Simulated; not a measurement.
# NaBiF3, a composed functional: a self-consistent calculation at fixed positions

Program: an electronic-structure code (development build), plane waves with its own PAW datasets. The cell is a known structure type with other elements put in, at an estimated volume, with no exact symmetry. It was generated, and needn't be a real material.

## Input

Lengths are in Å, energies in eV and positions fractional. Keys for the starting density, mixing and convergence are left out.

```yaml
crystal:
  lattice:
    - [3.98711518, 0.00753473, -0.06650916]
    - [0.00753473, 3.9556719, 0.022443]
    - [-0.06650916, 0.022443, 3.9148612]
  atoms:
    - { symbol: Na, position: [0.497154, 0.484716, 0.494701] }
    - { symbol: Bi, position: [0.985509, 0.056333, 0.042402] }
    - { symbol: F, position: [0.543241, 0.978601, 0.015304] }
    - { symbol: F, position: [0.977666, 0.521875, 0.971591] }
    - { symbol: F, position: [0.016704, 0.011241, 0.538924] }
kpoints:
  mp_grid: { grid: [5, 5, 5], shift: [0.5, 0.5, 0.0] }
magnetization:
  spin_polarized: false
scf:
  occupations: { method: fermi_dirac, width: 0.0253 }
  lower_state_search: "off"
hamiltonian:
  pseudopotentials: { kind: paw }
  xc: { exchange: rpbe, correlation: vwn5 }
basis:
  ecutwfc: 420
```

## Result

- Free energy: -16462.8979 eV per cell, -3292.5796 eV per atom (its zero depends on the PAW datasets)
- Energy extrapolated to zero smearing: -16462.8962 eV per cell
- Valence electrons: 45
- k-points at the start of the run: 63
- Spin: not polarised

Electrons near each atom are the smooth valence density's integral over a sphere (radii in Å: Na 1.40, Bi 1.40, F 0.96). The spheres may overlap, only waves up to 11 Å⁻¹ are summed, and the values aren't ionic charges.

| Atom | Electrons |
|---|---|
| Na 1 | 8.39 |
| Bi 2 | 14.14 |
| F 3 | 6.98 |
| F 4 | 6.96 |
| F 5 | 6.96 |

Long-wave Fourier components of the smooth valence density, as its integral over the cell times exp(-iG·r), in electrons:

| h k l | d, Å | Re | Im |
|---|---|---|---|
| 1 0 0 | 3.985 | 8.86 | 2.54 |
| 0 1 0 | 3.955 | 8.11 | -2.95 |
| 0 0 1 | 3.913 | 8.38 | -0.94 |
| 1 0 -1 | 2.840 | 8.31 | 2.43 |
| 1 1 0 | 2.813 | 8.22 | -1.47 |
| 1 -1 0 | 2.802 | 8.46 | 3.01 |
| 0 1 1 | 2.798 | 7.32 | -1.82 |
| 0 1 -1 | 2.766 | 8.63 | 1.73 |
| 1 0 1 | 2.746 | 8.61 | 4.29 |
| 1 -1 -1 | 2.313 | -15.0 | 4.36 |
| 1 1 -1 | 2.301 | -13.9 | 0.20 |
| 1 1 1 | 2.268 | -14.1 | -1.62 |
| 1 -1 1 | 2.244 | -12.7 | 2.58 |
| 2 0 0 | 1.993 | 21.1 | -0.91 |

This state isn't known to be the ground state.
